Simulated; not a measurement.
# Si2Gd, PBE: a self-consistent calculation at fixed positions

Program: an electronic-structure code (development build), plane waves with its own PAW datasets. The cell is a known structure type with other elements put in, at an estimated volume. It was generated, and needn't be a real material.

## Input

Lengths are in Å, energies in eV and positions fractional. Keys for the starting density, mixing and convergence are left out.

```yaml
crystal:
  lattice:
    - [3.916388, 0.0, 0.0]
    - [-1.958194, 3.391695, 0.0]
    - [0.0, 0.0, 4.212929]
  atoms:
    - { symbol: Si, position: [0.3333, 0.6667, 0.5] }
    - { symbol: Si, position: [0.6666, 0.3333, 0.5] }
    - { symbol: Gd, position: [0.0, 0.0, 0.0] }
kpoints:
  mp_grid: { grid: [5, 5, 4], shift: [0.0, 0.0, 0.0] }
magnetization:
  spin_polarized: false
scf:
  occupations: { method: methfessel_paxton, width: 0.0887 }
  lower_state_search: "off"
hamiltonian:
  pseudopotentials: { kind: paw }
  xc: pbe
basis:
  ecutwfc: 420
```

## Result

- Free energy: -10598.3725 eV per cell, -3532.7908 eV per atom (its zero depends on the PAW datasets)
- Energy extrapolated to zero smearing: -10598.3742 eV per cell
- Valence electrons: 26
- k-points at the start of the run: 27
- Spin: not polarised

Electrons near each atom are the smooth valence density's integral over a sphere (radii in Å: Si 1.40, Gd 1.40). The spheres may overlap, only waves up to 11 Å⁻¹ are summed, and the values aren't ionic charges.

| Atom | Electrons |
|---|---|
| Si 1 | 3.78 |
| Si 2 | 3.78 |
| Gd 3 | 15.93 |

Long-wave Fourier components of the smooth valence density, as its integral over the cell times exp(-iG·r), in electrons:

| h k l | d, Å | Re | Im |
|---|---|---|---|
| 0 0 1 | 4.213 | 9.08 | 0.00 |
| 0 1 0 | 3.392 | 10.1 | 0.00 |
| 1 0 0 | 3.392 | 10.1 | 0.00 |
| 1 -1 0 | 3.392 | 10.1 | 0.00 |
| 0 1 1 | 2.642 | 10.0 | 0.00 |
| 0 1 -1 | 2.642 | 10.0 | 0.00 |
| 1 0 1 | 2.642 | 10.0 | 0.00 |
| 1 0 -1 | 2.642 | 10.0 | 0.00 |
| 1 -1 1 | 2.642 | 10.0 | 0.00 |
| 1 -1 -1 | 2.642 | 10.0 | 0.00 |
| 0 0 2 | 2.107 | 7.33 | 0.00 |
| 1 1 0 | 1.958 | 6.33 | 0.00 |
| 1 -2 0 | 1.958 | 6.33 | 0.00 |
| 2 -1 0 | 1.958 | 6.33 | 0.00 |

This state isn't known to be the ground state.
